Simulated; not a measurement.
# Si2DyRh2, a composed functional: a self-consistent calculation at fixed positions

Program: an electronic-structure code (development build), plane waves with its own PAW datasets. The cell is a crystal's, with a point defect. It was generated, and needn't be a real material.

## Input

Lengths are in Å, energies in eV and positions fractional. Keys for the starting density, mixing and convergence are left out.

```yaml
crystal:
  lattice:
    - [5.579746, 0.024087, 0.014804]
    - [-2.769013, 4.80748, -0.043918]
    - [0.009555, -0.027216, 3.586351]
  atoms:
    - { symbol: Si, position: [0.337464, 0.666273, 0.000789] }
    - { symbol: Si, position: [0.680604, 0.341749, 0.007543] }
    - { symbol: Dy, position: [0.981996, 0.993239, 0.994112] }
    - { symbol: Rh, position: [0.499408, 0.999027, 0.510423] }
    - { symbol: Rh, position: [0.009064, 0.500468, 0.503292] }
kpoints:
  mp_grid: { grid: [4, 4, 5], shift: [0.5, 0.0, 0.5] }
magnetization:
  spin_polarized: false
scf:
  occupations: { method: fermi_dirac }
  lower_state_search: "off"
hamiltonian:
  pseudopotentials: { kind: paw }
  xc:
    exchange: { pbe: { weight: 1.0, kappa: 0.518, mu: 0.1787 } }
    correlation: lda
basis:
  ecutwfc: 420
```

## Result

- Free energy: -24740.5019 eV per cell, -4948.1004 eV per atom (its zero depends on the PAW datasets)
- Energy extrapolated to zero smearing: -24740.0830 eV per cell
- Valence electrons: 62
- k-points at the start of the run: 40
- Spin: not polarised

Electrons near each atom are the smooth valence density's integral over a sphere (radii in Å: Si 1.40, Dy 1.40, Rh 1.40). The spheres may overlap, only waves up to 11 Å⁻¹ are summed, and the values aren't ionic charges.

| Atom | Electrons |
|---|---|
| Si 1 | 3.62 |
| Si 2 | 3.57 |
| Dy 3 | 17.87 |
| Rh 4 | 16.53 |
| Rh 5 | 16.58 |

Long-wave Fourier components of the smooth valence density, as its integral over the cell times exp(-iG·r), in electrons:

| h k l | d, Å | Re | Im |
|---|---|---|---|
| 1 0 0 | 4.847 | 13.8 | 1.13 |
| 0 1 0 | 4.819 | 13.6 | 0.89 |
| 1 -1 0 | 4.811 | -14.5 | 2.03 |
| 0 0 1 | 3.586 | -7.03 | 1.51 |
| 0 1 -1 | 2.898 | 11.5 | -0.49 |
| 1 -1 1 | 2.892 | 32.1 | -0.10 |
| 1 0 -1 | 2.887 | 11.4 | 2.09 |
| 1 0 1 | 2.879 | 11.4 | 2.09 |
| 1 -1 -1 | 2.858 | 31.9 | 0.73 |
| 0 1 1 | 2.856 | 11.3 | 1.42 |
| 1 1 0 | 2.795 | -6.58 | 2.23 |
| 2 -1 0 | 2.790 | 13.4 | 3.17 |
| 1 -2 0 | 2.774 | 13.5 | -0.08 |
| 2 0 0 | 2.424 | 27.2 | 1.53 |

This state isn't known to be the ground state.
